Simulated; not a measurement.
# S8Nb4Ga, a composed functional: a self-consistent calculation at fixed positions

Program: an electronic-structure code (development build), plane waves with its own PAW datasets. The cell is a crystal's, with a point defect. It was generated, and needn't be a real material. It carries a charge of +1 e.

## Input

Lengths are in Å, energies in eV and positions fractional. Keys for the starting density, mixing and convergence are left out.

```yaml
crystal:
  lattice:
    - [0.096167, 5.087354, 5.069109]
    - [5.238207, 0.024488, 5.140788]
    - [5.178228, 5.099054, 0.084467]
  atoms:
    - { symbol: S, position: [0.987739, 0.006753, 0.987181] }
    - { symbol: Nb, position: [0.600891, 0.615786, 0.596514] }
    - { symbol: Nb, position: [0.178754, 0.610804, 0.603881] }
    - { symbol: Nb, position: [0.607947, 0.602344, 0.19005] }
    - { symbol: Nb, position: [0.59672, 0.191355, 0.596993] }
    - { symbol: S, position: [0.36447, 0.384969, 0.37064] }
    - { symbol: S, position: [0.885341, 0.356969, 0.377791] }
    - { symbol: S, position: [0.371276, 0.358734, 0.909598] }
    - { symbol: S, position: [0.372253, 0.8885, 0.368428] }
    - { symbol: S, position: [0.863893, 0.86333, 0.874196] }
    - { symbol: S, position: [0.405596, 0.868969, 0.862446] }
    - { symbol: S, position: [0.875997, 0.860625, 0.401645] }
    - { symbol: Ga, position: [0.875171, 0.403547, 0.859625] }
kpoints:
  mp_grid: { grid: [3, 3, 3], shift: [0.0, 0.5, 0.0] }
magnetization:
  spin_polarized: false
scf:
  occupations: { method: gaussian, width: 0.0702 }
  lower_state_search: "off"
hamiltonian:
  pseudopotentials: { kind: paw }
  xc: { exchange: slater, correlation: lyp }
total_charge: 1
basis:
  ecutwfc: 420
```

## Result

- Free energy: -28102.1606 eV per cell, -2161.7047 eV per atom (its zero depends on the PAW datasets)
- Energy extrapolated to zero smearing: -28102.1513 eV per cell
- Valence electrons: 112
- k-points at the start of the run: 14
- Spin: not polarised

Electrons near each atom are the smooth valence density's integral over a sphere (radii in Å: S 1.32, Nb 1.40, Ga 1.40). The spheres may overlap, only waves up to 11 Å⁻¹ are summed, and the values aren't ionic charges.

| Atom | Electrons |
|---|---|
| S 1 | 5.17 |
| Nb 2 | 11.34 |
| Nb 3 | 11.43 |
| Nb 4 | 11.49 |
| Nb 5 | 11.39 |
| S 6 | 5.48 |
| S 7 | 5.44 |
| S 8 | 5.24 |
| S 9 | 5.41 |
| S 10 | 5.20 |
| S 11 | 5.16 |
| S 12 | 5.18 |
| Ga 13 | 12.01 |

Long-wave Fourier components of the smooth valence density, as the integral over the cell of the density times exp(-iG·r), in electrons:

| h k l | d, Å | Re | Im |
|---|---|---|---|
| 1 1 1 | 5.968 | -12.9 | -15.6 |
| 0 1 0 | 5.930 | -22.2 | 6.84 |
| 0 0 1 | 5.838 | -13.4 | 14.4 |
| 1 0 0 | 5.821 | -11.8 | 14.8 |
| 0 1 1 | 5.158 | 11.0 | -6.59 |
| 1 0 1 | 5.081 | 11.5 | 8.02 |
| 1 1 0 | 5.061 | 9.44 | -6.45 |
| 1 2 1 | 3.669 | -1.03 | 2.91 |
| 1 1 2 | 3.632 | 12.6 | 3.13 |
| 1 -1 0 | 3.607 | -1.02 | -1.19 |
| 2 1 1 | 3.590 | 11.8 | -0.95 |
| 0 1 -1 | 3.581 | -0.26 | -0.04 |
| 1 0 -1 | 3.559 | 11.8 | -1.55 |
| 1 2 2 | 3.134 | 5.01 | -13.3 |

This state isn't known to be the ground state.
